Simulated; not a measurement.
# Cd2Cu2F8, r2SCAN: a self-consistent calculation at fixed positions

Program: an electronic-structure code (development build), plane waves with its own PAW datasets. The cell is strained, with displaced atoms. It was generated, and needn't be a real material.

## Input

Lengths are in Å, energies in eV and positions fractional. Keys for the starting density, mixing and convergence are left out.

```yaml
crystal:
  lattice:
    - [0.075464, 5.304725, 0.113364]
    - [5.390472, 0.075464, 0.189859]
    - [2.549096, 2.580305, -5.141821]
  atoms:
    - { symbol: Cd, position: [0.256178, 0.255223, 0.487568] }
    - { symbol: Cd, position: [0.755448, 0.748737, 0.489534] }
    - { symbol: Cu, position: [0.508709, 0.001823, 0.99742] }
    - { symbol: Cu, position: [0.005501, 0.494298, 0.004923] }
    - { symbol: F, position: [0.807795, 0.320839, 0.746645] }
    - { symbol: F, position: [0.310884, 0.444324, 0.747807] }
    - { symbol: F, position: [0.438744, 0.945134, 0.746288] }
    - { symbol: F, position: [0.931244, 0.805975, 0.750492] }
    - { symbol: F, position: [0.686768, 0.550305, 0.253916] }
    - { symbol: F, position: [0.184769, 0.680385, 0.256325] }
    - { symbol: F, position: [0.044318, 0.189995, 0.253339] }
    - { symbol: F, position: [0.552857, 0.04982, 0.260031] }
kpoints:
  mp_grid: { grid: [4, 4, 4], shift: [0.0, 0.0, 0.5] }
magnetization:
  spin_polarized: false
scf:
  occupations: { method: gaussian, width: 0.0132 }
  lower_state_search: "off"
hamiltonian:
  pseudopotentials: { kind: paw }
  xc: r2scan
basis:
  ecutwfc: 500
```

## Result

- Free energy: -36278.1814 eV per cell, -3023.1818 eV per atom (its zero depends on the PAW datasets)
- Energy extrapolated to zero smearing: -36278.1800 eV per cell
- Valence electrons: 134
- k-points at the start of the run: 32
- Spin: not polarised

Electrons near each atom are the smooth valence density's integral over a sphere (radii in Å: Cd 1.40, Cu 1.40, F 0.96). The spheres may overlap, only waves up to 11 Å⁻¹ are summed, and the values aren't ionic charges.

| Atom | Electrons |
|---|---|
| Cd 1 | 18.47 |
| Cd 2 | 18.50 |
| Cu 3 | 18.67 |
| Cu 4 | 18.93 |
| F 5 | 6.71 |
| F 6 | 6.72 |
| F 7 | 6.72 |
| F 8 | 6.70 |
| F 9 | 6.73 |
| F 10 | 6.71 |
| F 11 | 6.73 |
| F 12 | 6.75 |

Long-wave Fourier components of the smooth valence density, as its integral over the cell times exp(-iG·r), in electrons:

| h k l | d, Å | Re | Im |
|---|---|---|---|
| 0 0 1 | 5.280 | -1.46 | -2.63 |
| 0 1 0 | 4.933 | -1.57 | -0.70 |
| 1 0 0 | 4.816 | -0.11 | 1.03 |
| 0 1 1 | 4.665 | 0.01 | -0.07 |
| 1 0 1 | 4.662 | 0.18 | -0.86 |
| 1 1 1 | 3.825 | -8.35 | 1.04 |
| 1 -1 0 | 3.727 | -9.20 | 1.01 |
| 1 1 0 | 3.220 | -57.9 | 2.14 |
| 1 -1 1 | 3.073 | -54.7 | 1.13 |
| 0 1 -1 | 3.043 | 0.90 | -1.21 |
| 1 -1 -1 | 3.018 | -56.0 | 3.33 |
| 1 0 -1 | 2.989 | 0.53 | 1.32 |
| 1 1 2 | 2.989 | -55.6 | -1.18 |
| 1 0 2 | 2.879 | 0.13 | -1.70 |

This state isn't known to be the ground state.
